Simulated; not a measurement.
# Pb3Mn3Ge3, r2SCAN: a self-consistent calculation at fixed positions

Program: an electronic-structure code (development build), plane waves with its own PAW datasets. The cell is a known structure type with other elements put in, at an estimated volume. It was generated, and needn't be a real material.

## Input

Lengths are in Å, energies in eV and positions fractional. Keys for the starting density, mixing and convergence are left out.

```yaml
crystal:
  lattice:
    - [7.221705, 0.0, 0.0]
    - [-3.610853, 6.254184, 0.0]
    - [0.0, 0.0, 4.009482]
  atoms:
    - { symbol: Pb, position: [0.582, 0.0, 0.5] }
    - { symbol: Pb, position: [0.418, 0.418, 0.5] }
    - { symbol: Pb, position: [0.0, 0.582, 0.5] }
    - { symbol: Mn, position: [0.252, 0.0, 0.0] }
    - { symbol: Mn, position: [0.748, 0.748, 0.0] }
    - { symbol: Mn, position: [0.0, 0.252, 0.0] }
    - { symbol: Ge, position: [0.3333, 0.6667, 0.0] }
    - { symbol: Ge, position: [0.6667, 0.3333, 0.0] }
    - { symbol: Ge, position: [0.0, 0.0, 0.5] }
kpoints:
  mp_grid: { grid: [3, 3, 5], shift: [0.0, 0.0, 0.5] }
magnetization:
  spin_polarized: false
scf:
  occupations: { method: fermi_dirac }
  lower_state_search: "off"
hamiltonian:
  pseudopotentials: { kind: paw }
  xc: r2scan
basis:
  ecutwfc: 500
```

## Result

- Free energy: -60374.5373 eV per cell, -6708.2819 eV per atom (its zero depends on the PAW datasets)
- Energy extrapolated to zero smearing: -60374.2529 eV per cell
- Valence electrons: 129
- k-points at the start of the run: 12
- Spin: not polarised

Electrons near each atom are the smooth valence density's integral over a sphere (radii in Å: Pb 1.40, Mn 1.40, Ge 1.40). The spheres may overlap, only waves up to 11 Å⁻¹ are summed, and the values aren't ionic charges.

| Atom | Electrons |
|---|---|
| Pb 1 | 12.03 |
| Pb 2 | 12.03 |
| Pb 3 | 12.03 |
| Mn 4 | 14.16 |
| Mn 5 | 14.16 |
| Mn 6 | 14.16 |
| Ge 7 | 12.92 |
| Ge 8 | 12.92 |
| Ge 9 | 12.88 |

Long-wave Fourier components of the smooth valence density, as its integral over the cell times exp(-iG·r), in electrons:

| h k l | d, Å | Re | Im |
|---|---|---|---|
| 0 1 0 | 6.254 | 4.56 | 0.00 |
| 1 0 0 | 6.254 | 4.56 | 0.00 |
| 1 -1 0 | 6.254 | 4.54 | 0.00 |
| 0 0 1 | 4.010 | 18.7 | 0.00 |
| 1 1 0 | 3.611 | 9.24 | -6.95 |
| 2 -1 0 | 3.611 | 9.24 | 6.95 |
| 1 -2 0 | 3.611 | 9.24 | -6.95 |
| 0 1 1 | 3.375 | -3.59 | 0.00 |
| 0 1 -1 | 3.375 | -3.59 | 0.00 |
| 1 0 1 | 3.375 | -3.59 | 0.00 |
| 1 0 -1 | 3.375 | -3.59 | 0.00 |
| 1 -1 1 | 3.375 | -3.60 | 0.00 |
| 1 -1 -1 | 3.375 | -3.60 | 0.00 |
| 0 2 0 | 3.127 | 5.22 | 0.00 |

This state isn't known to be the ground state.
